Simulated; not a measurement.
# Bi2Ni2O9CP2, PBE: a self-consistent calculation at fixed positions

Program: an electronic-structure code (development build), plane waves with its own PAW datasets. The cell is a crystal's, with a point defect. It was generated, and needn't be a real material.

## Input

Lengths are in Å, energies in eV and positions fractional. Keys for the starting density, mixing and convergence are left out.

```yaml
crystal:
  lattice:
    - [3.812859, 5.568277, -0.001235]
    - [-3.548776, 5.520975, -0.057548]
    - [-1.779749, -0.583986, 4.863652]
  atoms:
    - { symbol: Bi, position: [0.957706, 0.287367, 0.896383] }
    - { symbol: Bi, position: [0.029635, 0.726425, 0.097482] }
    - { symbol: Ni, position: [0.736781, 0.136258, 0.303521] }
    - { symbol: Ni, position: [0.274873, 0.849597, 0.695791] }
    - { symbol: O, position: [0.930569, 0.996572, 0.733965] }
    - { symbol: C, position: [0.075451, 0.001622, 0.266657] }
    - { symbol: P, position: [0.38988, 0.317261, 0.658117] }
    - { symbol: P, position: [0.611016, 0.671571, 0.338238] }
    - { symbol: O, position: [0.210972, 0.553751, 0.598782] }
    - { symbol: O, position: [0.781299, 0.434252, 0.408923] }
    - { symbol: O, position: [0.308527, 0.13393, 0.756637] }
    - { symbol: O, position: [0.682837, 0.851092, 0.238065] }
    - { symbol: O, position: [0.460898, 0.255797, 0.397645] }
    - { symbol: O, position: [0.558213, 0.734799, 0.605967] }
    - { symbol: O, position: [0.617666, 0.278731, 0.893194] }
    - { symbol: O, position: [0.382737, 0.72959, 0.083064] }
kpoints:
  mp_grid: { grid: [3, 3, 4], shift: [0.5, 0.0, 0.0] }
magnetization:
  spin_polarized: false
scf:
  occupations: { method: fermi_dirac }
  lower_state_search: "off"
hamiltonian:
  pseudopotentials: { kind: paw }
  xc: pbe
basis:
  ecutwfc: 420
```

## Result

- Free energy: -43336.2962 eV per cell, -2708.5185 eV per atom (its zero depends on the PAW datasets)
- Energy extrapolated to zero smearing: -43336.1627 eV per cell
- Valence electrons: 134
- k-points at the start of the run: 19
- Spin: not polarised

Electrons near each atom are the smooth valence density's integral over a sphere (radii in Å: Bi 1.40, Ni 1.38, O 0.95, C 1.06, P 1.39). The spheres may overlap, only waves up to 11 Å⁻¹ are summed, and the values aren't ionic charges.

| Atom | Electrons |
|---|---|
| Bi 1 | 12.72 |
| Bi 2 | 12.78 |
| Ni 3 | 17.66 |
| Ni 4 | 17.78 |
| O 5 | 5.61 |
| C 6 | 3.59 |
| P 7 | 9.20 |
| P 8 | 9.58 |
| O 9 | 5.92 |
| O 10 | 5.96 |
| O 11 | 5.80 |
| O 12 | 5.87 |
| O 13 | 5.82 |
| O 14 | 5.82 |
| O 15 | 5.86 |
| O 16 | 5.85 |

Long-wave Fourier components of the smooth valence density, as its integral over the cell times exp(-iG·r), in electrons:

| h k l | d, Å | Re | Im |
|---|---|---|---|
| 0 1 0 | 5.901 | 16.0 | 1.05 |
| 1 0 0 | 5.835 | 1.56 | 2.44 |
| 1 1 0 | 5.502 | 27.1 | 0.15 |
| 0 0 1 | 4.874 | -4.69 | 3.30 |
| 1 0 -1 | 4.605 | -16.1 | -1.28 |
| 0 1 1 | 4.241 | -2.82 | 1.43 |
| 1 1 -1 | 3.892 | -23.7 | -2.54 |
| 1 -1 0 | 3.468 | -23.7 | 1.47 |
| 1 1 1 | 3.446 | 22.6 | 1.73 |
| 1 -1 -1 | 3.416 | -8.57 | -0.43 |
| 0 1 -1 | 3.409 | 1.59 | 0.69 |
| 1 2 0 | 3.260 | 22.5 | 1.71 |
| 1 0 1 | 3.231 | 45.7 | 0.88 |
| 2 1 0 | 3.226 | -4.59 | 3.15 |

This state isn't known to be the ground state.
